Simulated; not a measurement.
# Nd2Pd2P2, PBE: a self-consistent calculation at fixed positions

Program: an electronic-structure code (development build), plane waves with its own PAW datasets. The cell is strained, with displaced atoms. It was generated, and needn't be a real material.

## Input

Lengths are in Å, energies in eV and positions fractional. Keys for the starting density, mixing and convergence are left out.

```yaml
crystal:
  lattice:
    - [2.041159, 3.570389, 0.019663]
    - [-2.087109, 3.596918, 0.068888]
    - [-0.089567, 0.093023, 7.64172]
  atoms:
    - { symbol: Nd, position: [0.988562, 0.999651, 0.498197] }
    - { symbol: Nd, position: [0.99776, 0.001756, 0.011798] }
    - { symbol: Pd, position: [0.664916, 0.634028, 0.76016] }
    - { symbol: Pd, position: [0.299516, 0.356414, 0.242965] }
    - { symbol: P, position: [0.344324, 0.321851, 0.739962] }
    - { symbol: P, position: [0.687045, 0.667037, 0.260344] }
kpoints:
  mp_grid: { grid: [5, 5, 3], shift: [0.5, 0.0, 0.5] }
magnetization:
  spin_polarized: false
scf:
  occupations: { method: fermi_dirac }
  lower_state_search: "off"
hamiltonian:
  pseudopotentials: { kind: paw }
  xc: pbe
basis:
  ecutwfc: 420
```

## Result

- Free energy: -30122.8654 eV per cell, -5020.4776 eV per atom (its zero depends on the PAW datasets)
- Energy extrapolated to zero smearing: -30122.2749 eV per cell
- Valence electrons: 74
- k-points at the start of the run: 38
- Spin: not polarised

Electrons near each atom are the smooth valence density's integral over a sphere (radii in Å: Nd 1.40, Pd 1.40, P 1.39). The spheres may overlap, only waves up to 11 Å⁻¹ are summed, and the values aren't ionic charges.

| Atom | Electrons |
|---|---|
| Nd 1 | 11.59 |
| Nd 2 | 11.61 |
| Pd 3 | 17.62 |
| Pd 4 | 17.71 |
| P 5 | 4.88 |
| P 6 | 5.00 |

Long-wave Fourier components of the smooth valence density, as its integral over the cell times exp(-iG·r), in electrons:

| h k l | d, Å | Re | Im |
|---|---|---|---|
| 0 0 1 | 7.638 | 1.21 | -1.05 |
| 0 0 2 | 3.819 | -15.6 | -0.53 |
| 0 1 0 | 3.596 | -3.32 | -0.66 |
| 1 1 0 | 3.583 | 1.82 | -0.84 |
| 1 0 0 | 3.557 | 2.80 | -0.27 |
| 0 1 1 | 3.295 | -15.9 | -0.99 |
| 1 1 1 | 3.274 | 18.2 | 1.96 |
| 1 0 -1 | 3.235 | 18.2 | 3.24 |
| 1 0 1 | 3.215 | -19.0 | -3.77 |
| 1 1 -1 | 3.214 | -18.8 | -3.57 |
| 0 1 -1 | 3.213 | 14.3 | 1.11 |
| 0 1 2 | 2.662 | 23.6 | -0.60 |
| 1 1 2 | 2.645 | 23.5 | 0.99 |
| 1 0 -2 | 2.614 | 22.4 | 2.37 |

This state isn't known to be the ground state.
